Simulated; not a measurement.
# Li2Mn4O8, PBE +U: a self-consistent calculation at fixed positions

Program: an electronic-structure code (development build), plane waves with its own PAW datasets. The cell is a known structure type with other elements put in, at an estimated volume. It was generated, and needn't be a real material.

## Input

Lengths are in Å, energies in eV and positions fractional. Keys for the starting density, mixing and convergence are left out.

```yaml
crystal:
  lattice:
    - [0.0, 4.08945015, 4.08945015]
    - [4.08945015, 0.0, 4.08945015]
    - [4.08945015, 4.08945015, 0.0]
  atoms:
    - { symbol: Li, position: [0.125, 0.125, 0.125] }
    - { symbol: Li, position: [0.875, 0.875, 0.875] }
    - { symbol: Mn, position: [0.5, 0.5, 0.5] }
    - { symbol: Mn, position: [0.0, 0.5, 0.5] }
    - { symbol: Mn, position: [0.5, 0.5, 0.0] }
    - { symbol: Mn, position: [0.5, 0.0, 0.5] }
    - { symbol: O, position: [0.2628, 0.2628, 0.2628] }
    - { symbol: O, position: [0.2884, 0.7372, 0.7372] }
    - { symbol: O, position: [0.2628, 0.2628, 0.7116] }
    - { symbol: O, position: [0.7372, 0.2884, 0.7372] }
    - { symbol: O, position: [0.7116, 0.2628, 0.2628] }
    - { symbol: O, position: [0.7372, 0.7372, 0.7372] }
    - { symbol: O, position: [0.2628, 0.7116, 0.2628] }
    - { symbol: O, position: [0.7372, 0.7372, 0.2884] }
kpoints:
  mp_grid: { grid: [4, 4, 4], shift: [0.0, 0.0, 0.0] }
magnetization:
  spin_polarized: true
scf:
  occupations: { method: fermi_dirac, width: 0.0134 }
hamiltonian:
  pseudopotentials: { kind: paw }
  xc: pbe
  hubbard:
    projectors: all-electron-ortho-atomic
    sites: [{ species: Mn, l: d, u_eff: 6.92 }]
basis:
  ecutwfc: 420
```

## Result

- Free energy: -20534.8701 eV per cell, -1466.7764 eV per atom (its zero depends on the PAW datasets)
- Energy extrapolated to zero smearing: -20534.8687 eV per cell
- Valence electrons: 114
- k-points at the start of the run: 36 (the crystal's symmetry wasn't imposed)
- Spin: collinear
- Total spin moment of the cell: about 14.0 μB

Electrons near each atom are the smooth valence density's integral over a sphere (radii in Å: Li 1.40, Mn 1.40, O 0.95). The spheres may overlap, only waves up to 11 Å⁻¹ are summed, and the values aren't ionic charges. The spin moments are the program's own, from other spheres that don't overlap.

| Atom | Electrons | Spin moment, μB |
|---|---|---|
| Li 1 | 3.66 | 0.00 |
| Li 2 | 3.66 | 0.00 |
| Mn 3 | 15.47 | 3.36 |
| Mn 4 | 15.47 | 3.36 |
| Mn 5 | 15.47 | 3.36 |
| Mn 6 | 15.47 | 3.36 |
| O 7 | 5.75 | -0.19 |
| O 8 | 5.75 | -0.19 |
| O 9 | 5.75 | -0.19 |
| O 10 | 5.75 | -0.19 |
| O 11 | 5.75 | -0.19 |
| O 12 | 5.75 | -0.19 |
| O 13 | 5.75 | -0.19 |
| O 14 | 5.75 | -0.19 |

Long-wave Fourier components of the smooth valence density, as its integral over the cell times exp(-iG·r), in electrons:

| h k l | d, Å | Re | Im |
|---|---|---|---|
| 0 0 1 | 4.722 | -26.7 | 0.00 |
| 0 1 0 | 4.722 | -26.7 | 0.00 |
| 1 0 0 | 4.722 | -26.7 | 0.00 |
| 1 1 1 | 4.722 | 26.7 | 0.00 |
| 1 2 1 | 2.892 | -4.68 | 0.00 |
| 2 1 1 | 2.892 | -4.71 | 0.00 |
| 0 1 -1 | 2.892 | 4.71 | 0.00 |
| 1 0 -1 | 2.892 | 4.68 | 0.00 |
| 1 1 2 | 2.892 | -4.68 | 0.00 |
| 1 -1 0 | 2.892 | 4.68 | 0.00 |
| 0 1 2 | 2.466 | -19.1 | 0.00 |
| 0 2 1 | 2.466 | -19.1 | 0.00 |
| 1 0 2 | 2.466 | -19.0 | 0.00 |
| 1 1 -1 | 2.466 | 19.0 | 0.00 |

This state isn't known to be the ground state.
